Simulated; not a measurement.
# SrN2O6, r2SCAN: a self-consistent calculation at fixed positions

Program: an electronic-structure code (development build), plane waves with its own PAW datasets. The cell is a known structure type with other elements put in, at an estimated volume. It was generated, and needn't be a real material.

## Input

Lengths are in Å, energies in eV and positions fractional. Keys for the starting density, mixing and convergence are left out.

```yaml
crystal:
  lattice:
    - [2.461213, 4.262946, 0.0]
    - [-2.461213, 4.262946, 0.0]
    - [0.0, 0.0, 4.744208]
  atoms:
    - { symbol: Sr, position: [0.0, 0.0, 0.0] }
    - { symbol: "N", position: [0.33333, 0.33334, 0.5] }
    - { symbol: "N", position: [0.66667, 0.66666, 0.5] }
    - { symbol: O, position: [0.6278, 0.3722, 0.2764] }
    - { symbol: O, position: [0.0, 0.6278, 0.2764] }
    - { symbol: O, position: [0.3722, 0.0, 0.2764] }
    - { symbol: O, position: [0.0, 0.3722, 0.7236] }
    - { symbol: O, position: [0.3722, 0.6278, 0.7236] }
    - { symbol: O, position: [0.6278, 0.0, 0.7236] }
kpoints:
  mp_grid: { grid: [4, 4, 4], shift: [0.0, 0.0, 0.0] }
magnetization:
  spin_polarized: false
scf:
  occupations: { method: gaussian, width: 0.1585 }
  lower_state_search: "off"
hamiltonian:
  pseudopotentials: { kind: paw }
  xc: r2scan
basis:
  ecutwfc: 500
```

## Result

- Free energy: -7710.0284 eV per cell, -856.6698 eV per atom (its zero depends on the PAW datasets)
- Energy extrapolated to zero smearing: -7710.0089 eV per cell
- Valence electrons: 56
- k-points at the start of the run: 13
- Spin: not polarised

Electrons near each atom are the smooth valence density's integral over a sphere (radii in Å: Sr 1.40, N 1.02, O 0.95). The spheres may overlap, only waves up to 11 Å⁻¹ are summed, and the values aren't ionic charges.

| Atom | Electrons |
|---|---|
| Sr 1 | 8.43 |
| N 2 | 4.20 |
| N 3 | 4.20 |
| O 4 | 5.38 |
| O 5 | 5.38 |
| O 6 | 5.38 |
| O 7 | 5.38 |
| O 8 | 5.38 |
| O 9 | 5.38 |

Long-wave Fourier components of the smooth valence density, as its integral over the cell times exp(-iG·r), in electrons:

| h k l | d, Å | Re | Im |
|---|---|---|---|
| 0 0 1 | 4.744 | -6.16 | 0.00 |
| 0 1 0 | 4.263 | -1.20 | 0.00 |
| 1 0 0 | 4.263 | -1.20 | 0.00 |
| 1 1 0 | 4.263 | -1.20 | 0.00 |
| 0 1 1 | 3.171 | 8.59 | 0.00 |
| 0 1 -1 | 3.171 | 8.59 | 0.00 |
| 1 0 1 | 3.171 | 8.59 | 0.00 |
| 1 0 -1 | 3.171 | 8.59 | 0.00 |
| 1 1 1 | 3.171 | 8.59 | 0.00 |
| 1 1 -1 | 3.171 | 8.59 | 0.00 |
| 1 2 0 | 2.461 | -2.19 | 0.00 |
| 2 1 0 | 2.461 | -2.19 | 0.00 |
| 1 -1 0 | 2.461 | -2.19 | 0.00 |
| 0 0 2 | 2.372 | -12.3 | 0.00 |

This state isn't known to be the ground state.
